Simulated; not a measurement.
# Ho2In2Ag4, r2SCAN: a self-consistent calculation at fixed positions

Program: an electronic-structure code (development build), plane waves with its own PAW datasets. The cell is strained, with displaced atoms. It was generated, and needn't be a real material.

## Input

Lengths are in Å, energies in eV and positions fractional. Keys for the starting density, mixing and convergence are left out.

```yaml
crystal:
  lattice:
    - [-7.067897, 3.593936, 3.584776]
    - [3.471173, 0.009073, 3.450151]
    - [3.430588, 3.337557, 0.049658]
  atoms:
    - { symbol: Ho, position: [0.994142, 0.021067, 0.020985], spin: 4.0 }
    - { symbol: Ho, position: [0.504688, 0.503241, 0.527435], spin: -4.0 }
    - { symbol: In, position: [0.257964, 0.747134, 0.7243] }
    - { symbol: In, position: [0.747047, 0.241258, 0.235233] }
    - { symbol: Ag, position: [0.106959, 0.354169, 0.367906] }
    - { symbol: Ag, position: [0.633007, 0.909867, 0.860532] }
    - { symbol: Ag, position: [0.382128, 0.155545, 0.10074] }
    - { symbol: Ag, position: [0.886309, 0.636632, 0.607493] }
kpoints:
  mp_grid: { grid: [3, 4, 5], shift: [0.5, 0.5, 0.5] }
magnetization:
  spin_polarized: true
scf:
  occupations: { method: fermi_dirac }
hamiltonian:
  pseudopotentials: { kind: paw }
  xc: r2scan
basis:
  ecutwfc: 500
```

## Result

- Free energy: -64305.9018 eV per cell, -8038.2377 eV per atom (its zero depends on the PAW datasets)
- Energy extrapolated to zero smearing: -64305.8047 eV per cell
- Valence electrons: 144
- k-points at the start of the run: 30
- Spin: collinear
- Total spin moment of the cell: about 0.0 μB

Electrons near each atom are the smooth valence density's integral over a sphere (radii in Å: Ho 1.40, In 1.40, Ag 1.40). The spheres may overlap, only waves up to 11 Å⁻¹ are summed, and the values aren't ionic charges. The spin moments are the program's own, from other spheres that don't overlap.

| Atom | Electrons | Spin moment, μB |
|---|---|---|
| Ho 1 | 18.92 | 3.77 |
| Ho 2 | 18.87 | -3.76 |
| In 3 | 11.50 | 0.00 |
| In 4 | 11.55 | 0.00 |
| Ag 5 | 18.17 | 0.00 |
| Ag 6 | 18.20 | 0.00 |
| Ag 7 | 18.20 | 0.00 |
| Ag 8 | 18.20 | 0.00 |

Long-wave Fourier components of the smooth valence density, as its integral over the cell times exp(-iG·r), in electrons:

| h k l | d, Å | Re | Im |
|---|---|---|---|
| 1 0 0 | 8.214 | 1.49 | 3.08 |
| 1 -1 -1 | 4.159 | 0.08 | 4.53 |
| 0 1 0 | 4.132 | 2.36 | -6.79 |
| 2 0 0 | 4.107 | 18.5 | 1.09 |
| 0 0 1 | 4.035 | -0.67 | 1.52 |
| 0 1 1 | 3.978 | 11.6 | -10.6 |
| 1 -1 0 | 3.963 | 12.7 | 3.43 |
| 1 0 -1 | 3.900 | 8.22 | 7.86 |
| 2 -1 -1 | 3.490 | -10.2 | 5.70 |
| 1 1 0 | 3.469 | -7.78 | 3.82 |
| 1 0 1 | 3.396 | -9.29 | -7.20 |
| 1 1 1 | 3.191 | -3.80 | 4.50 |
| 2 -1 0 | 3.188 | -0.82 | 1.55 |
| 2 0 -1 | 3.167 | -2.15 | 4.42 |

This state isn't known to be the ground state. An open f shell has many self-consistent states, and a run often ends in a higher one.
